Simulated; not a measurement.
# CuF3, r2SCAN: a self-consistent calculation at fixed positions

Program: an electronic-structure code (development build), plane waves with its own PAW datasets. The cell is a known structure type with other elements put in, at an estimated volume. It was generated, and needn't be a real material.

## Input

Lengths are in Å, energies in eV and positions fractional. Keys for the starting density, mixing and convergence are left out.

```yaml
crystal:
  lattice:
    - [3.67332719, 0.0, 0.0]
    - [0.0, 3.67332719, 0.0]
    - [0.0, 0.0, 3.67332719]
  atoms:
    - { symbol: Cu, position: [0.0, 0.0, 0.0], spin: 2.0 }
    - { symbol: F, position: [0.5, 0.0, 0.0] }
    - { symbol: F, position: [0.0, 0.5, 0.0] }
    - { symbol: F, position: [0.0, 0.0, 0.5] }
kpoints:
  mp_grid: { grid: [5, 5, 5], shift: [0.5, 0.5, 0.5] }
magnetization:
  spin_polarized: true
scf:
  occupations: { method: fermi_dirac, width: 0.0544 }
hamiltonian:
  pseudopotentials: { kind: paw }
  xc: r2scan
basis:
  ecutwfc: 500
```

## Result

- Free energy: -9057.9646 eV per cell, -2264.4912 eV per atom (its zero depends on the PAW datasets)
- Energy extrapolated to zero smearing: -9057.9593 eV per cell
- Valence electrons: 40
- k-points at the start of the run: 10
- Spin: collinear
- Total spin moment of the cell: about 0.0 μB

Electrons near each atom are the smooth valence density's integral over a sphere (radii in Å: Cu 1.40, F 0.96). The spheres may overlap, only waves up to 11 Å⁻¹ are summed, and the values aren't ionic charges. The spin moments are the program's own, from other spheres that don't overlap.

| Atom | Electrons | Spin moment, μB |
|---|---|---|
| Cu 1 | 20.14 | 0.01 |
| F 2 | 6.75 | 0.00 |
| F 3 | 6.75 | 0.00 |
| F 4 | 6.75 | 0.00 |

Long-wave Fourier components of the smooth valence density, as its integral over the cell times exp(-iG·r), in electrons:

| h k l | d, Å | Re | Im |
|---|---|---|---|
| 0 0 1 | 3.673 | 21.2 | 0.00 |
| 0 1 0 | 3.673 | 21.2 | 0.00 |
| 1 0 0 | 3.673 | 21.2 | 0.00 |
| 0 1 1 | 2.597 | 8.27 | 0.00 |
| 0 1 -1 | 2.597 | 8.27 | 0.00 |
| 1 0 1 | 2.597 | 8.27 | 0.00 |
| 1 0 -1 | 2.597 | 8.27 | 0.00 |
| 1 1 0 | 2.597 | 8.27 | 0.00 |
| 1 -1 0 | 2.597 | 8.27 | 0.00 |
| 1 1 1 | 2.121 | -0.88 | 0.00 |
| 1 1 -1 | 2.121 | -0.88 | 0.00 |
| 1 -1 1 | 2.121 | -0.88 | 0.00 |
| 1 -1 -1 | 2.121 | -0.88 | 0.00 |
| 0 0 2 | 1.837 | 21.4 | 0.00 |

This state isn't known to be the ground state.
